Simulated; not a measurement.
# Co2VGa, PBE: a self-consistent calculation at fixed positions

Program: an electronic-structure code (development build), plane waves with its own PAW datasets. The cell is strained, with displaced atoms. It was generated, and needn't be a real material.

## Input

Lengths are in Å, energies in eV and positions fractional. Keys for the starting density, mixing and convergence are left out.

```yaml
crystal:
  lattice:
    - [0.156846, 2.812395, 2.942468]
    - [3.063329, 0.120394, 2.97892]
    - [3.108716, 2.894234, 0.075007]
  atoms:
    - { symbol: Co, position: [0.22658, 0.231734, 0.305447] }
    - { symbol: Co, position: [0.826185, 0.646842, 0.838813] }
    - { symbol: V, position: [0.498909, 0.487401, 0.538133] }
    - { symbol: Ga, position: [0.064195, 0.001918, 0.899988] }
kpoints:
  mp_grid: { grid: [6, 6, 5], shift: [0.5, 0.0, 0.5] }
magnetization:
  spin_polarized: false
scf:
  occupations: { method: fermi_dirac }
  lower_state_search: "off"
hamiltonian:
  pseudopotentials: { kind: paw }
  xc: pbe
basis:
  ecutwfc: 420
```

## Result

- Free energy: -16946.9482 eV per cell, -4236.7371 eV per atom (its zero depends on the PAW datasets)
- Energy extrapolated to zero smearing: -16946.8754 eV per cell
- Valence electrons: 60
- k-points at the start of the run: 90
- Spin: not polarised

Electrons near each atom are the smooth valence density's integral over a sphere (radii in Å: Co 1.39, V 1.40, Ga 1.40). The spheres may overlap, only waves up to 11 Å⁻¹ are summed, and the values aren't ionic charges.

| Atom | Electrons |
|---|---|
| Co 1 | 17.24 |
| Co 2 | 17.15 |
| V 3 | 12.58 |
| Ga 4 | 12.93 |

Long-wave Fourier components of the smooth valence density, as the integral over the cell of the density times exp(-iG·r), in electrons:

| h k l | d, Å | Re | Im |
|---|---|---|---|
| 1 1 1 | 3.487 | -3.48 | 4.47 |
| 0 0 1 | 3.373 | 1.54 | 6.61 |
| 0 1 0 | 3.297 | -5.80 | -3.45 |
| 1 0 0 | 3.248 | 7.98 | -5.14 |
| 0 1 1 | 3.000 | -9.26 | 5.74 |
| 1 1 0 | 2.921 | -8.00 | -8.30 |
| 1 0 1 | 2.788 | -1.88 | 13.1 |
| 1 2 1 | 2.133 | 33.0 | 3.86 |
| 1 1 2 | 2.117 | 25.3 | -9.32 |
| 1 0 -1 | 2.056 | 27.5 | 0.78 |
| 2 1 1 | 2.029 | 28.4 | -8.94 |
| 0 1 -1 | 2.005 | 22.8 | 10.9 |
| 1 -1 0 | 1.975 | 25.3 | -11.2 |
| 1 2 2 | 1.851 | -0.78 | 6.45 |

This state isn't known to be the ground state. Spin polarisation was switched off, and a magnetic state may lie much lower.
